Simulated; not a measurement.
# Ga2S4Tl2, PBE with spin-orbit coupling: a self-consistent calculation at fixed positions

Program: an electronic-structure code (development build), plane waves with its own PAW datasets. The cell is a known structure type with other elements put in, then strained and with its atoms displaced. It was generated, and needn't be a real material.

## Input

Lengths are in Å, energies in eV and positions fractional. Keys for the starting density, mixing and convergence are left out.

```yaml
crystal:
  lattice:
    - [0.001939, 0.013544, 6.261537]
    - [3.944622, -3.890424, 3.123644]
    - [3.86332, 3.811062, -3.121263]
  atoms:
    - { symbol: Ga, position: [0.767592, 0.488411, 0.511775] }
    - { symbol: Ga, position: [0.258119, 0.49257, 0.485264] }
    - { symbol: S, position: [0.665428, 0.511207, 0.844724] }
    - { symbol: S, position: [0.159841, 0.158717, 0.495456] }
    - { symbol: S, position: [0.338202, 0.489616, 0.168841] }
    - { symbol: S, position: [0.835995, 0.83888, 0.494854] }
    - { symbol: Tl, position: [0.247737, 0.996543, 0.016548] }
    - { symbol: Tl, position: [0.74605, 0.015329, 0.010734] }
kpoints:
  mp_grid: { grid: [4, 3, 4], shift: [0.0, 0.5, 0.5] }
magnetization:
  noncollinear: true
  spin_orbit: true
scf:
  occupations: { method: fermi_dirac, width: 0.0146 }
hamiltonian:
  pseudopotentials: { kind: paw_fr }
  xc: pbe
basis:
  ecutwfc: 420
```

## Result

- Free energy: -34138.3060 eV per cell, -4267.2882 eV per atom (its zero depends on the PAW datasets)
- Energy extrapolated to zero smearing: -34138.3060 eV per cell
- Valence electrons: 76
- k-points at the start of the run: 24
- Spin: spinor wavefunctions, with every site's spin moment under 0.01 μB

Electrons near each atom are the smooth valence density's integral over a sphere (radii in Å: Ga 1.40, S 1.32, Tl 1.40). The spheres may overlap, only waves up to 11 Å⁻¹ are summed, and the values aren't ionic charges.

| Atom | Electrons |
|---|---|
| Ga 1 | 11.95 |
| Ga 2 | 11.99 |
| S 3 | 5.22 |
| S 4 | 5.24 |
| S 5 | 5.28 |
| S 6 | 5.20 |
| Tl 7 | 11.18 |
| Tl 8 | 11.19 |

Long-wave Fourier components of the smooth valence density, as the integral over the cell of the density times exp(-iG·r), in electrons:

| h k l | d, Å | Re | Im |
|---|---|---|---|
| 0 1 0 | 5.544 | -6.07 | -2.04 |
| 0 0 1 | 5.432 | -6.21 | -2.46 |
| 1 1 0 | 4.886 | 0.89 | -0.15 |
| 1 0 -1 | 4.883 | 0.81 | 0.14 |
| 1 0 0 | 4.872 | 0.64 | 0.09 |
| 1 1 -1 | 4.851 | -0.77 | -0.05 |
| 0 1 1 | 3.903 | 29.2 | -0.69 |
| 0 1 -1 | 3.857 | 30.0 | 1.76 |
| 2 1 -1 | 3.131 | -21.2 | 0.92 |
| 1 -1 -1 | 3.065 | -9.04 | 0.09 |
| 1 2 0 | 3.061 | -5.97 | -0.21 |
| 1 -1 0 | 3.051 | 6.87 | 0.09 |
| 1 2 -1 | 3.041 | 11.8 | 0.15 |
| 1 1 1 | 3.028 | 10.0 | -0.24 |

This state isn't known to be the ground state.
